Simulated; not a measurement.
# Be2Ga4, PBE0: a self-consistent calculation at fixed positions

Program: an electronic-structure code (development build), plane waves with its own PAW datasets. The cell is a known structure type with other elements put in, at an estimated volume. It was generated, and needn't be a real material.

## Input

Lengths are in Å, energies in eV and positions fractional. Keys for the starting density, mixing and convergence are left out.

```yaml
crystal:
  lattice:
    - [4.150631, 0.0, 0.0]
    - [-2.075315, 3.594553, 0.0]
    - [0.0, 0.0, 6.672739]
  atoms:
    - { symbol: Be, position: [0.0, 0.0, 0.25] }
    - { symbol: Be, position: [0.0, 0.0, 0.75] }
    - { symbol: Ga, position: [0.3333, 0.6667, 0.45] }
    - { symbol: Ga, position: [0.6666, 0.3333, 0.95] }
    - { symbol: Ga, position: [0.3333, 0.6667, 0.05] }
    - { symbol: Ga, position: [0.6667, 0.3334, 0.55] }
kpoints:
  mp_grid: { grid: [3, 3, 2], shift: [0, 0, 0] }
magnetization:
  spin_polarized: false
scf:
  occupations: { method: fermi_dirac, width: 0.0166 }
hamiltonian:
  pseudopotentials: { kind: paw }
  xc: pbe0
basis:
  ecutwfc: 420
```

## Result

The hybrid ran on the mesh above. Its free energy and density were then corrected to a 5×5×3 mesh, by adding the change that a PBE run showed between the two meshes.

- Free energy: -15316.5475 eV per cell, -2552.7579 eV per atom (its zero depends on the PAW datasets)
- Valence electrons: 56
- k-points at the start of the run: 8
- Spin: not polarised

Electrons near each atom are the smooth valence density's integral over a sphere (radii in Å: Be 1.31, Ga 1.40). The spheres may overlap, only waves up to 11 Å⁻¹ are summed, and the values aren't ionic charges.

| Atom | Electrons |
|---|---|
| Be 1 | 1.35 |
| Be 2 | 1.35 |
| Ga 3 | 12.16 |
| Ga 4 | 12.16 |
| Ga 5 | 12.16 |
| Ga 6 | 12.16 |

Long-wave Fourier components of the smooth valence density, as its integral over the cell times exp(-iG·r), in electrons:

| h k l | d, Å | Re | Im |
|---|---|---|---|
| 0 1 0 | 3.595 | -18.4 | 0.01 |
| 1 0 0 | 3.595 | -18.4 | -0.01 |
| 1 -1 0 | 3.595 | -18.4 | -0.02 |
| 0 0 2 | 3.336 | 29.8 | 0.00 |
| 0 1 1 | 3.165 | 9.98 | 0.00 |
| 0 1 -1 | 3.165 | -9.97 | -0.01 |
| 1 0 1 | 3.165 | -9.98 | 0.00 |
| 1 0 -1 | 3.165 | 9.97 | -0.01 |
| 1 -1 1 | 3.165 | 9.96 | -0.01 |
| 1 -1 -1 | 3.165 | -9.96 | 0.01 |
| 0 1 2 | 2.445 | -13.2 | 0.00 |
| 0 1 -2 | 2.445 | -13.3 | 0.00 |
| 1 0 2 | 2.445 | -13.2 | 0.00 |
| 1 0 -2 | 2.445 | -13.3 | 0.00 |

This state isn't known to be the ground state.
